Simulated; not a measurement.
# B2Tb, LDA +U with spin-orbit coupling: a self-consistent calculation at fixed positions

Program: an electronic-structure code (development build), plane waves with its own PAW datasets. The cell matches entry 1510844 of the Crystallography Open Database, at 1.012 times its volume per atom.

## Input

Lengths are in Å, energies in eV and positions fractional. Keys for the starting density, mixing and convergence are left out.

```yaml
crystal:
  lattice:
    - [3.30998619, 0.0, 0.0]
    - [-1.65499309, 2.86653259, 0.0]
    - [0.0, 0.0, 3.90494624]
  atoms:
    - { symbol: B, position: [0.3333, 0.6667, 0.5] }
    - { symbol: B, position: [0.6666, 0.3333, 0.5] }
    - { symbol: Tb, position: [0.0, 0.0, 0.0], spin: 6, spin_axis: [-0.77827, 0.62509, -0.05968] }
kpoints:
  mp_grid: { grid: [6, 6, 5], shift: [0.0, 0.0, 0.5] }
magnetization:
  noncollinear: true
  spin_orbit: true
scf:
  occupations: { method: fermi_dirac }
hamiltonian:
  pseudopotentials: { kind: paw_fr }
  xc: lda
  hubbard:
    projectors: all-electron-ortho-atomic
    sites: [{ species: Tb, l: f, u_eff: 7.33 }]
basis:
  ecutwfc: 420
```

## Result

- Free energy: -10045.1105 eV per cell, -3348.3702 eV per atom (its zero depends on the PAW datasets)
- Energy extrapolated to zero smearing: -10045.0922 eV per cell
- Valence electrons: 25
- k-points at the start of the run: 180
- Spin: spinor wavefunctions
- Total spin moment of the cell: about (-3.3, 2.6, 4.4) μB

Electrons near each atom are the smooth valence density's integral over a sphere (radii in Å: B 1.15, Tb 1.40). The spheres may overlap, only waves up to 11 Å⁻¹ are summed, and the values aren't ionic charges. The spin moments are the program's own, under a smooth weight round each atom that overlaps its neighbours', so an atom can show some of a neighbour's spin and they needn't add up to the total.

| Atom | Electrons | Spin moment (x, y, z), μB |
|---|---|---|
| B 1 | 2.91 | -0.01, 0.01, 0.01 |
| B 2 | 2.91 | -0.01, 0.01, 0.01 |
| Tb 3 | 16.96 | -3.10, 2.47, 4.20 |

Eigenvalues of the Hubbard occupation matrices (spin and orbital together):

- Tb 3 4f: 0.00 0.00 0.00 0.00 0.01 0.01 0.99 1.00 1.00 1.00 1.00 1.00 1.00 1.00

Long-wave Fourier components of the smooth valence density, as its integral over the cell times exp(-iG·r), in electrons:

| h k l | d, Å | Re | Im |
|---|---|---|---|
| 0 0 1 | 3.905 | 9.88 | 0.00 |
| 0 1 0 | 2.866 | 9.77 | 0.00 |
| 1 0 0 | 2.866 | 9.77 | 0.00 |
| 1 -1 0 | 2.866 | 9.77 | 0.00 |
| 0 1 1 | 2.311 | 9.82 | 0.00 |
| 0 1 -1 | 2.311 | 9.82 | 0.00 |
| 1 0 1 | 2.311 | 9.82 | 0.00 |
| 1 0 -1 | 2.311 | 9.82 | 0.00 |
| 1 -1 1 | 2.311 | 9.82 | 0.00 |
| 1 -1 -1 | 2.311 | 9.81 | 0.00 |
| 0 0 2 | 1.952 | 8.09 | 0.00 |
| 1 1 0 | 1.655 | 5.80 | 0.00 |
| 1 -2 0 | 1.655 | 5.82 | 0.00 |
| 2 -1 0 | 1.655 | 5.82 | 0.00 |

This state isn't known to be the ground state. An open f shell has many self-consistent states, and a run often ends in a higher one.
